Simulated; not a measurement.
# AlH4, r2SCAN: a self-consistent calculation at fixed positions

Program: an electronic-structure code (development build), plane waves with its own PAW datasets. The system is an isolated atom, molecule or cluster in a periodic box.

## Input

Lengths are in Å, energies in eV and positions fractional. Keys for the starting density, mixing and convergence are left out.

```yaml
crystal:
  lattice:
    - [13.158756, 0.0, 0.0]
    - [0.0, 13.040773, 0.0]
    - [0.0, 0.0, 13.309387]
  atoms:
    - { symbol: Al, position: [0.480784177, 0.521956641, 0.487645295] }
    - { symbol: H, position: [0.433498241, 0.531262103, 0.591378435] }
    - { symbol: H, position: [0.413299129, 0.581796411, 0.408621565] }
    - { symbol: H, position: [0.503199441, 0.41703835, 0.455038042] }
    - { symbol: H, position: [0.586700871, 0.58296165, 0.493066368] }
kpoints:
  mp_grid: { grid: [1, 1, 1], shift: [0.0, 0.0, 0.0] }
magnetization:
  spin_polarized: false
scf:
  occupations: { method: fermi_dirac }
  lower_state_search: "off"
hamiltonian:
  pseudopotentials: { kind: paw }
  xc: r2scan
total_charge: 1
basis:
  ecutwfc: 500
```

## Result

- Free energy: -589.8991 eV per cell, -117.9798 eV per atom (its zero depends on the PAW datasets)
- Energy extrapolated to zero smearing: -589.7144 eV per cell
- Valence electrons: 6
- k-points at the start of the run: 1
- Spin: not polarised

Electrons near each atom are the smooth valence density's integral over a sphere (radii in Å: Al 1.40, H 0.66). The spheres may overlap, only waves up to 11 Å⁻¹ are summed, and the values aren't ionic charges.

| Atom | Electrons |
|---|---|
| Al 1 | 2.55 |
| H 2 | 0.61 |
| H 3 | 0.58 |
| H 4 | 0.65 |
| H 5 | 0.55 |

Long-wave Fourier components of the smooth valence density, as its integral over the cell times exp(-iG·r), in electrons:

| h k l | d, Å | Re | Im |
|---|---|---|---|
| 0 0 1 | 13.309 | -5.44 | -0.45 |
| 1 0 0 | 13.159 | -5.43 | -0.62 |
| 0 1 0 | 13.041 | -5.38 | 0.89 |
| 1 0 1 | 9.357 | 4.89 | 0.87 |
| 1 0 -1 | 9.357 | 4.97 | 0.06 |
| 0 1 1 | 9.315 | 4.91 | -0.43 |
| 0 1 -1 | 9.315 | 4.83 | -1.12 |
| 1 1 0 | 9.263 | 4.99 | -0.13 |
| 1 -1 0 | 9.263 | 4.74 | 1.30 |
| 1 1 1 | 7.603 | -4.49 | -0.21 |
| 1 1 -1 | 7.603 | -4.50 | 0.56 |
| 1 -1 1 | 7.603 | -4.31 | -1.31 |
| 1 -1 -1 | 7.603 | -4.36 | -0.83 |
| 0 0 2 | 6.655 | 4.01 | 0.79 |

This state isn't known to be the ground state.
